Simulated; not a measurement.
# Cs2Cd2Br6, a composed functional: a self-consistent calculation at fixed positions

Program: an electronic-structure code (development build), plane waves with its own PAW datasets. The cell is strained, with displaced atoms. It was generated, and needn't be a real material.

## Input

Lengths are in Å, energies in eV and positions fractional. Keys for the starting density, mixing and convergence are left out.

```yaml
crystal:
  lattice:
    - [3.863941, 6.683794, -0.03421]
    - [-4.077768, 6.807247, -0.055021]
    - [0.018156, -0.044944, 7.036187]
  atoms:
    - { symbol: Cs, position: [0.349974, 0.336351, 0.627026] }
    - { symbol: Cs, position: [0.659639, 0.694192, 0.131605] }
    - { symbol: Cd, position: [0.977606, 0.031651, 0.362463] }
    - { symbol: Cd, position: [0.025448, 0.992472, 0.876274] }
    - { symbol: Br, position: [0.300949, 0.845301, 0.635409] }
    - { symbol: Br, position: [0.184002, 0.142756, 0.102795] }
    - { symbol: Br, position: [0.804309, 0.416432, 0.647249] }
    - { symbol: Br, position: [0.681358, 0.148578, 0.164246] }
    - { symbol: Br, position: [0.837327, 0.829715, 0.703518] }
    - { symbol: Br, position: [0.199585, 0.664626, 0.166054] }
kpoints:
  mp_grid: { grid: [3, 3, 3], shift: [0.5, 0.0, 0.5] }
magnetization:
  spin_polarized: false
scf:
  occupations: { method: fermi_dirac }
  lower_state_search: "off"
hamiltonian:
  pseudopotentials: { kind: paw }
  xc: { exchange: { b88: 0.57, rpw86: 0.43 }, correlation: pbesol }
total_charge: -1
basis:
  ecutwfc: 420
```

## Result

- Free energy: -44900.1155 eV per cell, -4490.0115 eV per atom (its zero depends on the PAW datasets)
- Energy extrapolated to zero smearing: -44900.0554 eV per cell
- Valence electrons: 101
- k-points at the start of the run: 14
- Spin: not polarised

Electrons near each atom are the smooth valence density's integral over a sphere (radii in Å: Cs 1.40, Cd 1.40, Br 1.40). The spheres may overlap, only waves up to 11 Å⁻¹ are summed, and the values aren't ionic charges.

| Atom | Electrons |
|---|---|
| Cs 1 | 6.67 |
| Cs 2 | 6.68 |
| Cd 3 | 18.75 |
| Cd 4 | 18.71 |
| Br 5 | 6.14 |
| Br 6 | 6.12 |
| Br 7 | 6.05 |
| Br 8 | 6.16 |
| Br 9 | 6.09 |
| Br 10 | 6.09 |

Long-wave Fourier components of the smooth valence density, as its integral over the cell times exp(-iG·r), in electrons:

| h k l | d, Å | Re | Im |
|---|---|---|---|
| 0 0 1 | 7.036 | 2.56 | -0.06 |
| 0 1 0 | 6.937 | 35.4 | 0.74 |
| 1 0 0 | 6.749 | 33.2 | -0.69 |
| 1 1 0 | 6.743 | 35.1 | -3.25 |
| 0 1 -1 | 4.967 | 8.08 | 6.94 |
| 0 1 1 | 4.913 | 1.56 | 1.42 |
| 1 1 -1 | 4.900 | -1.62 | 0.86 |
| 1 0 -1 | 4.876 | -1.11 | -2.62 |
| 1 0 1 | 4.865 | 4.70 | -1.11 |
| 1 1 1 | 4.837 | 0.23 | -5.34 |
| 1 -1 0 | 3.969 | 31.6 | -0.83 |
| 1 2 0 | 3.965 | 32.5 | -3.06 |
| 2 1 0 | 3.860 | 30.6 | -7.20 |
| 0 0 2 | 3.518 | -9.71 | 1.96 |

This state isn't known to be the ground state.
